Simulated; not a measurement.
# Mn2W4S4, r2SCAN: a self-consistent calculation at fixed positions

Program: an electronic-structure code (development build), plane waves with its own PAW datasets. The cell is a crystal's, with a point defect. It was generated, and needn't be a real material.

## Input

Lengths are in Å, energies in eV and positions fractional. Keys for the starting density, mixing and convergence are left out.

```yaml
crystal:
  lattice:
    - [6.511789, -0.024451, 0.005892]
    - [-0.024451, 6.538333, -0.022529]
    - [0.003218, -0.012304, 3.541883]
  atoms:
    - { symbol: Mn, position: [0.025882, 0.974081, 0.000846] }
    - { symbol: Mn, position: [0.501746, 0.514506, 0.961916] }
    - { symbol: W, position: [0.384479, 0.889293, 0.040356] }
    - { symbol: S, position: [0.097197, 0.398413, 0.006904] }
    - { symbol: S, position: [0.608865, 0.139902, 0.986742] }
    - { symbol: S, position: [0.903601, 0.627265, 0.935022] }
    - { symbol: S, position: [0.215512, 0.694656, 0.544886] }
    - { symbol: W, position: [0.294994, 0.192139, 0.488142] }
    - { symbol: W, position: [0.802054, 0.325584, 0.504181] }
    - { symbol: W, position: [0.69422, 0.813773, 0.572137] }
kpoints:
  mp_grid: { grid: [3, 3, 5], shift: [0.0, 0.5, 0.0] }
magnetization:
  spin_polarized: false
scf:
  occupations: { method: cold, width: 0.2948 }
  lower_state_search: "off"
hamiltonian:
  pseudopotentials: { kind: paw }
  xc: r2scan
total_charge: 1
basis:
  ecutwfc: 500
```

## Result

- Free energy: -53026.7716 eV per cell, -5302.6772 eV per atom (its zero depends on the PAW datasets)
- Energy extrapolated to zero smearing: -53026.7765 eV per cell
- Valence electrons: 109
- k-points at the start of the run: 23
- Spin: not polarised

Electrons near each atom are the smooth valence density's integral over a sphere (radii in Å: Mn 1.40, W 1.40, S 1.32). The spheres may overlap, only waves up to 11 Å⁻¹ are summed, and the values aren't ionic charges.

| Atom | Electrons |
|---|---|
| Mn 1 | 14.49 |
| Mn 2 | 14.42 |
| W 3 | 13.04 |
| S 4 | 5.79 |
| S 5 | 5.85 |
| S 6 | 5.98 |
| S 7 | 5.48 |
| W 8 | 12.27 |
| W 9 | 12.22 |
| W 10 | 12.40 |

Long-wave Fourier components of the smooth valence density, as its integral over the cell times exp(-iG·r), in electrons:

| h k l | d, Å | Re | Im |
|---|---|---|---|
| 0 1 0 | 6.538 | 6.63 | 1.91 |
| 1 0 0 | 6.512 | -7.45 | -0.76 |
| 1 -1 0 | 4.631 | 9.61 | -4.49 |
| 1 1 0 | 4.597 | 5.52 | -12.5 |
| 0 0 1 | 3.542 | 12.2 | 6.25 |
| 0 2 0 | 3.269 | 4.43 | 11.4 |
| 2 0 0 | 3.256 | 3.06 | 4.01 |
| 0 1 -1 | 3.123 | 6.69 | 14.5 |
| 1 0 1 | 3.114 | -7.19 | -10.1 |
| 1 0 -1 | 3.109 | 3.55 | -7.39 |
| 0 1 1 | 3.105 | -1.07 | 6.79 |
| 1 -2 0 | 2.930 | 7.73 | -7.43 |
| 2 -1 0 | 2.923 | -5.58 | -7.13 |
| 1 2 0 | 2.913 | -5.98 | -2.18 |

This state isn't known to be the ground state.
